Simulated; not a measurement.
# Ba3RuNb2O9, r2SCAN: a self-consistent calculation at fixed positions

Program: an electronic-structure code (development build), plane waves with its own PAW datasets. The cell is a slab in vacuum. It was generated, and needn't be a real material.

## Input

Lengths are in Å, energies in eV and positions fractional. Keys for the starting density, mixing and convergence are left out.

```yaml
crystal:
  lattice:
    - [12.26683, 0.0, 0.0]
    - [0.119367, 5.960021, 0.0]
    - [0.0, 0.0, 18.65381406]
  atoms:
    - { symbol: Ba, position: [0.424189, 0.638546, 0.53659047] }
    - { symbol: Ba, position: [0.089842, 0.588227, 0.54432911] }
    - { symbol: Ba, position: [0.741637, 0.641768, 0.53675675] }
    - { symbol: Ru, position: [0.249782, 0.128622, 0.53266732] }
    - { symbol: Nb, position: [0.911033, 0.114467, 0.53696131] }
    - { symbol: Nb, position: [0.589749, 0.125468, 0.53548213] }
    - { symbol: O, position: [0.765449, 0.148694, 0.52465354] }
    - { symbol: O, position: [0.914217, 0.872552, 0.46699892] }
    - { symbol: O, position: [0.925889, 0.395813, 0.45818544] }
    - { symbol: O, position: [0.082046, 0.146385, 0.52774947] }
    - { symbol: O, position: [0.277335, 0.883609, 0.46340295] }
    - { symbol: O, position: [0.262022, 0.349635, 0.45567089] }
    - { symbol: O, position: [0.574888, 0.90853, 0.46791526] }
    - { symbol: O, position: [0.419281, 0.14117, 0.53367637] }
    - { symbol: O, position: [0.58785, 0.406727, 0.46846255] }
kpoints:
  mp_grid: { grid: [2, 3, 1], shift: [0.5, 0.0, 0.0] }
magnetization:
  spin_polarized: false
scf:
  occupations: { method: cold, width: 0.1183 }
  lower_state_search: "off"
hamiltonian:
  pseudopotentials: { kind: paw }
  xc: r2scan
efield:
  axis: 3
  dipole_correction: true
basis:
  ecutwfc: 500
```

## Result

- Free energy: -38025.0997 eV per cell, -2535.0066 eV per atom (its zero depends on the PAW datasets)
- Energy extrapolated to zero smearing: -38025.0987 eV per cell
- Valence electrons: 126
- k-points at the start of the run: 3
- Spin: not polarised

Electrons near each atom are the smooth valence density's integral over a sphere (radii in Å: Ba 1.40, Ru 1.40, Nb 1.40, O 0.95). The spheres may overlap, only waves up to 11 Å⁻¹ are summed, and the values aren't ionic charges.

| Atom | Electrons |
|---|---|
| Ba 1 | 7.34 |
| Ba 2 | 7.31 |
| Ba 3 | 7.33 |
| Ru 4 | 15.18 |
| Nb 5 | 11.73 |
| Nb 6 | 11.60 |
| O 7 | 5.79 |
| O 8 | 5.53 |
| O 9 | 5.41 |
| O 10 | 5.62 |
| O 11 | 5.46 |
| O 12 | 5.44 |
| O 13 | 5.65 |
| O 14 | 5.60 |
| O 15 | 5.53 |

Long-wave Fourier components of the smooth valence density, as its integral over the cell times exp(-iG·r), in electrons:

| h k l | d, Å | Re | Im |
|---|---|---|---|
| 0 0 1 | 18.654 | -121 | 10.6 |
| 1 0 0 | 12.264 | -1.66 | -2.41 |
| 1 0 1 | 10.248 | 1.77 | 2.38 |
| 1 0 -1 | 10.248 | 1.70 | 2.24 |
| 0 0 2 | 9.327 | 106 | -18.6 |
| 1 0 2 | 7.424 | -2.20 | -2.04 |
| 1 0 -2 | 7.424 | -1.61 | -1.81 |
| 0 0 3 | 6.218 | -85.1 | 23.1 |
| 2 0 0 | 6.132 | -3.03 | 2.37 |
| 0 1 0 | 5.960 | 20.8 | -23.7 |
| 2 0 1 | 5.825 | 4.13 | -2.44 |
| 2 0 -1 | 5.825 | 1.81 | -2.09 |
| 0 1 1 | 5.677 | -16.5 | 27.1 |
| 0 1 -1 | 5.677 | -24.1 | 18.8 |

This state isn't known to be the ground state.
